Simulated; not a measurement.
# O4Ta4N4, PBEsol: a self-consistent calculation at fixed positions

Program: an electronic-structure code (development build), plane waves with its own PAW datasets. The cell is strained, with displaced atoms. It was generated, and needn't be a real material.

## Input

Lengths are in Å, energies in eV and positions fractional. Keys for the starting density, mixing and convergence are left out.

```yaml
crystal:
  lattice:
    - [4.974136, 0.00881, -0.012774]
    - [0.008916, 5.014812, 0.001705]
    - [-0.895393, 0.000167, 5.105464]
  atoms:
    - { symbol: O, position: [0.081147, 0.309249, 0.416414] }
    - { symbol: O, position: [0.942469, 0.819056, 0.173907] }
    - { symbol: O, position: [0.939924, 0.697922, 0.672743] }
    - { symbol: O, position: [0.054503, 0.177017, 0.883233] }
    - { symbol: Ta, position: [0.262094, 0.024146, 0.226199] }
    - { symbol: Ta, position: [0.670568, 0.541774, 0.309542] }
    - { symbol: Ta, position: [0.731004, 0.951926, 0.793127] }
    - { symbol: Ta, position: [0.301806, 0.415623, 0.732957] }
    - { symbol: "N", position: [0.436287, 0.748704, 0.46205] }
    - { symbol: "N", position: [0.542065, 0.225617, 0.99207] }
    - { symbol: "N", position: [0.531733, 0.26925, 0.518677] }
    - { symbol: "N", position: [0.450131, 0.759262, 0.010919] }
kpoints:
  mp_grid: { grid: [4, 4, 4], shift: [0.5, 0.5, 0.0] }
magnetization:
  spin_polarized: false
scf:
  occupations: { method: fermi_dirac }
  lower_state_search: "off"
hamiltonian:
  pseudopotentials: { kind: paw }
  xc: pbesol
basis:
  ecutwfc: 420
```

## Result

- Free energy: -42993.7049 eV per cell, -3582.8087 eV per atom (its zero depends on the PAW datasets)
- Energy extrapolated to zero smearing: -42993.7049 eV per cell
- Valence electrons: 96
- k-points at the start of the run: 32
- Spin: not polarised

Electrons near each atom are the smooth valence density's integral over a sphere (radii in Å: O 0.95, Ta 1.40, N 1.02). The spheres may overlap, only waves up to 11 Å⁻¹ are summed, and the values aren't ionic charges.

| Atom | Electrons |
|---|---|
| O 1 | 5.85 |
| O 2 | 5.82 |
| O 3 | 5.81 |
| O 4 | 5.89 |
| Ta 5 | 12.08 |
| Ta 6 | 11.94 |
| Ta 7 | 11.96 |
| Ta 8 | 12.32 |
| N 9 | 5.27 |
| N 10 | 5.18 |
| N 11 | 5.29 |
| N 12 | 5.08 |

Long-wave Fourier components of the smooth valence density, as its integral over the cell times exp(-iG·r), in electrons:

| h k l | d, Å | Re | Im |
|---|---|---|---|
| 0 0 1 | 5.103 | -1.09 | 0.65 |
| 0 1 0 | 5.015 | 2.41 | -0.75 |
| 1 0 0 | 4.897 | -6.54 | -2.34 |
| 1 0 -1 | 3.890 | 3.11 | -1.61 |
| 0 1 1 | 3.578 | 17.5 | -0.24 |
| 0 1 -1 | 3.576 | 7.98 | 1.89 |
| 1 1 0 | 3.510 | -6.29 | 0.47 |
| 1 -1 0 | 3.497 | 15.9 | -0.89 |
| 1 0 1 | 3.260 | -1.29 | 2.48 |
| 1 1 -1 | 3.077 | 26.2 | 6.85 |
| 1 -1 -1 | 3.070 | 18.9 | 0.61 |
| 1 1 1 | 2.736 | -18.4 | -2.79 |
| 1 -1 1 | 2.729 | -15.7 | 2.04 |
| 0 0 2 | 2.552 | -9.16 | 5.20 |

This state isn't known to be the ground state.
